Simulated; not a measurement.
# CdRbF8Au2, r2SCAN: a self-consistent calculation at fixed positions

Program: an electronic-structure code (development build), plane waves with its own PAW datasets. The cell is a crystal's, with a point defect. It was generated, and needn't be a real material.

## Input

Lengths are in Å, energies in eV and positions fractional. Keys for the starting density, mixing and convergence are left out.

```yaml
crystal:
  lattice:
    - [0.09558, 6.059346, -0.11285]
    - [5.975974, 0.09558, 0.035081]
    - [3.002144, 3.185656, -6.019984]
  atoms:
    - { symbol: Cd, position: [0.256134, 0.256563, 0.500101] }
    - { symbol: Rb, position: [0.752987, 0.751588, 0.49809] }
    - { symbol: F, position: [0.782801, 0.274962, 0.765457] }
    - { symbol: F, position: [0.281046, 0.456789, 0.759858] }
    - { symbol: F, position: [0.453141, 0.959531, 0.762757] }
    - { symbol: F, position: [0.961188, 0.77552, 0.770257] }
    - { symbol: F, position: [0.724133, 0.534655, 0.239074] }
    - { symbol: F, position: [0.218852, 0.726267, 0.235693] }
    - { symbol: F, position: [0.038301, 0.225651, 0.242096] }
    - { symbol: F, position: [0.554839, 0.0502, 0.235238] }
    - { symbol: Au, position: [0.505368, 0.000699, 0.99922] }
    - { symbol: Au, position: [0.996302, 0.502477, 0.000469] }
kpoints:
  mp_grid: { grid: [4, 4, 3], shift: [0.0, 0.0, 0.5] }
magnetization:
  spin_polarized: false
scf:
  occupations: { method: fermi_dirac }
  lower_state_search: "off"
hamiltonian:
  pseudopotentials: { kind: paw }
  xc: r2scan
total_charge: -1
basis:
  ecutwfc: 500
```

## Result

- Free energy: -44342.1221 eV per cell, -3695.1768 eV per atom (its zero depends on the PAW datasets)
- Energy extrapolated to zero smearing: -44342.0577 eV per cell
- Valence electrons: 124
- k-points at the start of the run: 26
- Spin: not polarised

Electrons near each atom are the smooth valence density's integral over a sphere (radii in Å: Cd 1.40, Rb 1.40, F 0.96, Au 1.40). The spheres may overlap, only waves up to 11 Å⁻¹ are summed, and the values aren't ionic charges.

| Atom | Electrons |
|---|---|
| Cd 1 | 18.39 |
| Rb 2 | 7.52 |
| F 3 | 6.74 |
| F 4 | 6.73 |
| F 5 | 6.70 |
| F 6 | 6.74 |
| F 7 | 6.77 |
| F 8 | 6.73 |
| F 9 | 6.71 |
| F 10 | 6.70 |
| Au 11 | 18.08 |
| Au 12 | 18.32 |

Long-wave Fourier components of the smooth valence density, as its integral over the cell times exp(-iG·r), in electrons:

| h k l | d, Å | Re | Im |
|---|---|---|---|
| 0 0 1 | 5.978 | 12.5 | -0.09 |
| 1 0 1 | 5.483 | 1.78 | 11.2 |
| 0 1 0 | 5.370 | -0.63 | -11.0 |
| 1 0 0 | 5.322 | -0.03 | -9.18 |
| 0 1 1 | 5.317 | 0.53 | 11.3 |
| 1 1 1 | 4.322 | -20.7 | -1.01 |
| 1 -1 0 | 4.185 | -22.1 | -0.36 |
| 1 1 2 | 3.532 | -47.1 | 1.34 |
| 1 -1 1 | 3.485 | -46.9 | -0.14 |
| 1 1 0 | 3.474 | -45.8 | 2.13 |
| 1 0 2 | 3.387 | -1.54 | -8.27 |
| 1 -1 -1 | 3.375 | -45.9 | -1.00 |
| 0 1 -1 | 3.334 | 1.18 | 9.77 |
| 0 1 2 | 3.296 | -0.60 | -8.32 |

This state isn't known to be the ground state.
